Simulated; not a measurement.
# Si3Mg3La3, r2SCAN: a self-consistent calculation at fixed positions

Program: an electronic-structure code (development build), plane waves with its own PAW datasets. The cell is a known structure type with other elements put in, at an estimated volume, with no exact symmetry. It was generated, and needn't be a real material.

## Input

Lengths are in Å, energies in eV and positions fractional. Keys for the starting density, mixing and convergence are left out.

```yaml
crystal:
  lattice:
    - [3.68973771, 6.3412928, -0.01467989]
    - [-3.67638234, 6.33358293, 0.0438835]
    - [-0.03548083, 0.01021475, 4.45074238]
  atoms:
    - { symbol: Si, position: [0.663106, 0.653517, 0.482506] }
    - { symbol: Si, position: [0.348855, 0.317662, 0.533227] }
    - { symbol: Mg, position: [0.758512, 0.246958, 0.491355] }
    - { symbol: Mg, position: [0.248891, 0.991448, 0.49437] }
    - { symbol: Mg, position: [0.001524, 0.749375, 0.497688] }
    - { symbol: Si, position: [0.997141, 0.003105, 0.995344] }
    - { symbol: La, position: [0.421535, 0.581612, 0.016961] }
    - { symbol: La, position: [0.578669, 0.995982, 0.003802] }
    - { symbol: La, position: [0.993605, 0.447557, 0.995501] }
kpoints:
  mp_grid: { grid: [3, 3, 4], shift: [0.5, 0.0, 0.0] }
magnetization:
  spin_polarized: false
scf:
  occupations: { method: fermi_dirac }
  lower_state_search: "off"
hamiltonian:
  pseudopotentials: { kind: paw }
  xc: r2scan
basis:
  ecutwfc: 500
```

## Result

- Free energy: -26494.7528 eV per cell, -2943.8614 eV per atom (its zero depends on the PAW datasets)
- Energy extrapolated to zero smearing: -26494.6434 eV per cell
- Valence electrons: 75
- k-points at the start of the run: 19
- Spin: not polarised

Electrons near each atom are the smooth valence density's integral over a sphere (radii in Å: Si 1.40, Mg 1.40, La 1.40). The spheres may overlap, only waves up to 11 Å⁻¹ are summed, and the values aren't ionic charges.

| Atom | Electrons |
|---|---|
| Si 1 | 3.38 |
| Si 2 | 3.31 |
| Mg 3 | 9.03 |
| Mg 4 | 9.00 |
| Mg 5 | 9.01 |
| Si 6 | 3.21 |
| La 7 | 8.29 |
| La 8 | 8.28 |
| La 9 | 8.27 |

Long-wave Fourier components of the smooth valence density, as its integral over the cell times exp(-iG·r), in electrons:

| h k l | d, Å | Re | Im |
|---|---|---|---|
| 1 0 0 | 6.374 | 2.68 | 0.44 |
| 0 1 0 | 6.362 | 2.18 | 1.79 |
| 1 1 0 | 6.337 | 2.85 | 0.16 |
| 0 0 1 | 4.450 | -7.32 | -1.24 |
| 1 -1 0 | 3.683 | -9.66 | -6.40 |
| 0 1 1 | 3.675 | -8.10 | 0.66 |
| 1 0 -1 | 3.669 | -8.98 | -0.31 |
| 2 1 0 | 3.668 | -8.07 | 5.83 |
| 1 2 0 | 3.661 | -6.83 | -6.23 |
| 1 1 1 | 3.650 | -9.88 | -0.34 |
| 1 1 -1 | 3.634 | -8.67 | 1.83 |
| 1 0 1 | 3.630 | -8.13 | 0.82 |
| 0 1 -1 | 3.619 | -9.20 | 0.72 |
| 2 0 0 | 3.187 | 2.16 | 1.01 |

This state isn't known to be the ground state.
